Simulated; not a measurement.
# Bi2Ba2Mn2, PBE with spin-orbit coupling: a self-consistent calculation at fixed positions

Program: an electronic-structure code (development build), plane waves with its own PAW datasets. The cell is a known structure type with other elements put in, at an estimated volume. It was generated, and needn't be a real material.

## Input

Lengths are in Å, energies in eV and positions fractional. Keys for the starting density, mixing and convergence are left out.

```yaml
crystal:
  lattice:
    - [2.3945049, 4.14740076, 0.0]
    - [-2.3945049, 4.14740076, 0.0]
    - [0.0, 0.0, 8.84318323]
  atoms:
    - { symbol: Bi, position: [0.3333, 0.3334, 0.75] }
    - { symbol: Bi, position: [0.6666, 0.6667, 0.25] }
    - { symbol: Ba, position: [0.3333, 0.3334, 0.25] }
    - { symbol: Ba, position: [0.6666, 0.6667, 0.75] }
    - { symbol: Mn, position: [0.0, 0.0, 0.0], spin: 4.5, spin_axis: [0.0, 0.0, 1.0] }
    - { symbol: Mn, position: [0.0, 0.0, 0.5], spin: -4.5, spin_axis: [0.0, 0.0, 1.0] }
kpoints:
  mp_grid: { grid: [4, 4, 2], shift: [0.0, 0.0, 0.5] }
magnetization:
  noncollinear: true
  spin_orbit: true
scf:
  occupations: { method: fermi_dirac }
hamiltonian:
  pseudopotentials: { kind: paw_fr }
  xc: pbe
basis:
  ecutwfc: 420
```

## Result

- Free energy: -44575.8478 eV per cell, -7429.3080 eV per atom (its zero depends on the PAW datasets)
- Energy extrapolated to zero smearing: -44575.7735 eV per cell
- Valence electrons: 80
- k-points at the start of the run: 14
- Spin: spinor wavefunctions
- Total spin moment of the cell: about (0.0, 0.0, 0.0) μB

Electrons near each atom are the smooth valence density's integral over a sphere (radii in Å: Bi 1.40, Ba 1.40, Mn 1.40). The spheres may overlap, only waves up to 11 Å⁻¹ are summed, and the values aren't ionic charges. The spin moments are the program's own, under a smooth weight round each atom that overlaps its neighbours', so an atom can show some of a neighbour's spin and they needn't add up to the total.

| Atom | Electrons | Spin moment (x, y, z), μB |
|---|---|---|
| Bi 1 | 13.22 | 0.00, 0.00, 0.00 |
| Bi 2 | 13.22 | 0.00, 0.00, 0.00 |
| Ba 3 | 7.71 | 0.00, 0.00, 0.00 |
| Ba 4 | 7.71 | 0.00, 0.00, 0.00 |
| Mn 5 | 13.75 | 0.00, 0.00, 3.97 |
| Mn 6 | 13.75 | 0.00, 0.00, -3.97 |

Long-wave Fourier components of the smooth valence density, as its integral over the cell times exp(-iG·r), in electrons:

| h k l | d, Å | Re | Im |
|---|---|---|---|
| 0 0 2 | 4.422 | -9.13 | 0.00 |
| 0 1 0 | 4.147 | 8.20 | 0.01 |
| 1 0 0 | 4.147 | 8.20 | -0.01 |
| 1 1 0 | 4.147 | 8.21 | 0.00 |
| 0 1 1 | 3.755 | 8.59 | 0.00 |
| 0 1 -1 | 3.755 | -8.59 | 0.00 |
| 1 0 1 | 3.755 | 8.59 | 0.00 |
| 1 0 -1 | 3.755 | -8.59 | 0.00 |
| 1 1 1 | 3.755 | -8.59 | 0.00 |
| 1 1 -1 | 3.755 | 8.59 | 0.00 |
| 0 1 2 | 3.025 | 32.1 | 0.00 |
| 0 1 -2 | 3.025 | 32.1 | 0.00 |
| 1 0 2 | 3.025 | 32.1 | 0.00 |
| 1 0 -2 | 3.025 | 32.1 | 0.00 |

This state isn't known to be the ground state.
